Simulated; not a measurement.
# F6BiRb2K, r2SCAN: a self-consistent calculation at fixed positions

Program: an electronic-structure code (development build), plane waves with its own PAW datasets. The cell is a crystal's, with a point defect. It was generated, and needn't be a real material.

## Input

Lengths are in Å, energies in eV and positions fractional. Keys for the starting density, mixing and convergence are left out.

```yaml
crystal:
  lattice:
    - [0.054906, 4.689824, 4.739878]
    - [4.76268, 0.018011, 4.776773]
    - [4.71914, 4.683179, 0.061551]
  atoms:
    - { symbol: F, position: [0.803092, 0.235247, 0.242109] }
    - { symbol: F, position: [0.218297, 0.792769, 0.248389] }
    - { symbol: F, position: [0.192584, 0.772983, 0.804081] }
    - { symbol: F, position: [0.766338, 0.22048, 0.752174] }
    - { symbol: F, position: [0.244289, 0.208184, 0.760813] }
    - { symbol: F, position: [0.793745, 0.76634, 0.280025] }
    - { symbol: Bi, position: [0.423196, 0.525137, 0.551636] }
    - { symbol: Rb, position: [0.243084, 0.253448, 0.254623] }
    - { symbol: Rb, position: [0.677071, 0.736237, 0.778033] }
    - { symbol: K, position: [0.024653, 0.015378, 0.981224] }
kpoints:
  mp_grid: { grid: [4, 4, 4], shift: [0.0, 0.0, 0.0] }
magnetization:
  spin_polarized: false
scf:
  occupations: { method: fermi_dirac }
  lower_state_search: "off"
hamiltonian:
  pseudopotentials: { kind: paw }
  xc: r2scan
basis:
  ecutwfc: 500
```

## Result

- Free energy: -25373.0425 eV per cell, -2537.3043 eV per atom (its zero depends on the PAW datasets)
- Energy extrapolated to zero smearing: -25373.0425 eV per cell
- Valence electrons: 84
- k-points at the start of the run: 36
- Spin: not polarised

Electrons near each atom are the smooth valence density's integral over a sphere (radii in Å: F 0.96, Bi 1.40, Rb 1.40, K 1.40). The spheres may overlap, only waves up to 11 Å⁻¹ are summed, and the values aren't ionic charges.

| Atom | Electrons |
|---|---|
| F 1 | 6.66 |
| F 2 | 6.68 |
| F 3 | 6.71 |
| F 4 | 6.66 |
| F 5 | 6.72 |
| F 6 | 6.66 |
| Bi 7 | 12.31 |
| Rb 8 | 7.43 |
| Rb 9 | 7.44 |
| K 10 | 8.57 |

Long-wave Fourier components of the smooth valence density, as its integral over the cell times exp(-iG·r), in electrons:

| h k l | d, Å | Re | Im |
|---|---|---|---|
| 1 1 1 | 5.485 | 1.97 | -1.26 |
| 0 1 0 | 5.457 | 2.16 | 1.05 |
| 1 0 0 | 5.401 | 2.94 | -6.89 |
| 0 0 1 | 5.391 | -0.83 | 3.96 |
| 1 1 0 | 4.727 | 18.8 | -1.24 |
| 0 1 1 | 4.713 | 17.2 | -3.04 |
| 1 0 1 | 4.677 | 17.6 | -5.87 |
| 1 2 1 | 3.373 | 13.0 | 1.91 |
| 2 1 1 | 3.333 | 10.4 | 6.72 |
| 1 1 2 | 3.324 | 10.3 | -1.76 |
| 0 1 -1 | 3.316 | 12.0 | 0.90 |
| 1 -1 0 | 3.316 | 11.6 | 3.14 |
| 1 0 -1 | 3.303 | 9.69 | 6.71 |
| 2 2 1 | 2.868 | -17.1 | -3.84 |

This state isn't known to be the ground state.
